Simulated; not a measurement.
# SnCr, PBE: a self-consistent calculation at fixed positions

Program: an electronic-structure code (development build), plane waves with its own PAW datasets. The cell is a known structure type with other elements put in, at an estimated volume. It was generated, and needn't be a real material.

## Input

Lengths are in Å, energies in eV and positions fractional. Keys for the starting density, mixing and convergence are left out.

```yaml
crystal:
  lattice:
    - [0.0, 2.84160182, 2.84160182]
    - [2.84160182, 0.0, 2.84160182]
    - [2.84160182, 2.84160182, 0.0]
  atoms:
    - { symbol: Sn, position: [0.0, 0.0, 0.0] }
    - { symbol: Cr, position: [0.25, 0.25, 0.25], spin: 3, spin_axis: [1.0, 0.0, 0.0] }
kpoints:
  mp_grid: { grid: [6, 6, 6], shift: [0.0, 0.0, 0.0] }
magnetization:
  noncollinear: true
  spin_orbit: false
  spin_spiral: { q: [0.2, 0.0, 0.0] }
scf:
  occupations: { method: fermi_dirac }
hamiltonian:
  pseudopotentials: { kind: paw }
  xc: pbe
basis:
  ecutwfc: 420
```

## Result

- Free energy: -9399.0362 eV per cell, -4699.5181 eV per atom (its zero depends on the PAW datasets)
- Energy extrapolated to zero smearing: -9399.0010 eV per cell
- Valence electrons: 28
- k-points at the start of the run: 32
- Spin: spinor wavefunctions

Electrons near each atom are the smooth valence density's integral over a sphere (radii in Å: Sn 1.40, Cr 1.40). The spheres may overlap, only waves up to 11 Å⁻¹ are summed, and the values aren't ionic charges. The spin moments are the program's own, under a smooth weight round each atom that overlaps its neighbours', so an atom can show some of a neighbour's spin and they needn't add up to the total. Each is in the spiral's frame at its atom.

| Atom | Electrons | Spin moment (x, y, z), μB |
|---|---|---|
| Sn 1 | 12.65 | -0.02, 0.00, 0.00 |
| Cr 2 | 13.47 | 2.46, 0.00, 0.00 |

Long-wave Fourier components of the smooth valence density, as its integral over the cell times exp(-iG·r), in electrons:

| h k l | d, Å | Re | Im |
|---|---|---|---|
| 0 0 1 | 3.281 | 8.78 | -9.90 |
| 0 1 0 | 3.281 | 8.78 | -9.90 |
| 1 0 0 | 3.281 | 8.79 | -9.90 |
| 1 1 1 | 3.281 | 8.78 | 9.90 |
| 0 1 1 | 2.842 | -1.29 | 0.00 |
| 1 0 1 | 2.842 | -1.29 | 0.00 |
| 1 1 0 | 2.842 | -1.29 | 0.00 |
| 0 1 -1 | 2.009 | 12.0 | 0.00 |
| 1 0 -1 | 2.009 | 12.0 | 0.00 |
| 1 1 2 | 2.009 | 12.0 | 0.00 |
| 1 2 1 | 2.009 | 12.0 | 0.00 |
| 1 -1 0 | 2.009 | 12.0 | 0.00 |
| 2 1 1 | 2.009 | 12.0 | 0.00 |
| 0 1 2 | 1.714 | 4.06 | 5.53 |

This state isn't known to be the ground state.
